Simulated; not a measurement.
# Pt2Ga3, PBE: a self-consistent calculation at fixed positions

Program: an electronic-structure code (development build), plane waves with its own PAW datasets. The cell matches entry 7221119 of the Crystallography Open Database, at 1.007 times its volume per atom.

## Input

Lengths are in Å, energies in eV and positions fractional. Keys for the starting density, mixing and convergence are left out.

```yaml
crystal:
  lattice:
    - [4.229259, 0.0, 0.0]
    - [-2.114629, 3.662648, 0.0]
    - [0.0, 0.0, 5.181343]
  atoms:
    - { symbol: Pt, position: [0.3333, 0.6667, 0.16] }
    - { symbol: Pt, position: [0.6667, 0.3333, 0.84] }
    - { symbol: Ga, position: [0.0, 0.0, 0.0] }
    - { symbol: Ga, position: [0.3333, 0.6667, 0.633] }
    - { symbol: Ga, position: [0.6667, 0.3333, 0.367] }
kpoints:
  mp_grid: { grid: [5, 5, 4], shift: [0.0, 0.0, 0.5] }
magnetization:
  spin_polarized: false
scf:
  occupations: { method: fermi_dirac, width: 0.0802 }
  lower_state_search: "off"
hamiltonian:
  pseudopotentials: { kind: paw }
  xc: pbe
basis:
  ecutwfc: 420
```

## Result

- Free energy: -36397.8854 eV per cell, -7279.5771 eV per atom (its zero depends on the PAW datasets)
- Energy extrapolated to zero smearing: -36397.8727 eV per cell
- Valence electrons: 75
- k-points at the start of the run: 30
- Spin: not polarised

Electrons near each atom are the smooth valence density's integral over a sphere (radii in Å: Pt 1.40, Ga 1.40). The spheres may overlap, only waves up to 11 Å⁻¹ are summed, and the values aren't ionic charges.

| Atom | Electrons |
|---|---|
| Pt 1 | 17.28 |
| Pt 2 | 17.28 |
| Ga 3 | 12.40 |
| Ga 4 | 12.24 |
| Ga 5 | 12.24 |

Long-wave Fourier components of the smooth valence density, as its integral over the cell times exp(-iG·r), in electrons:

| h k l | d, Å | Re | Im |
|---|---|---|---|
| 0 0 1 | 5.181 | 12.2 | 0.00 |
| 0 1 0 | 3.663 | -12.7 | 0.00 |
| 1 0 0 | 3.663 | -12.7 | 0.00 |
| 1 -1 0 | 3.663 | -12.7 | 0.00 |
| 0 1 1 | 2.991 | 13.6 | 0.00 |
| 0 1 -1 | 2.991 | 5.07 | 0.00 |
| 1 0 1 | 2.991 | 5.07 | 0.00 |
| 1 0 -1 | 2.991 | 13.6 | 0.00 |
| 1 -1 1 | 2.991 | 13.6 | 0.00 |
| 1 -1 -1 | 2.991 | 5.07 | 0.00 |
| 0 0 2 | 2.591 | -1.33 | 0.00 |
| 0 1 2 | 2.115 | 34.3 | 0.00 |
| 0 1 -2 | 2.115 | -12.3 | 0.00 |
| 1 0 2 | 2.115 | -12.3 | 0.00 |

This state isn't known to be the ground state.
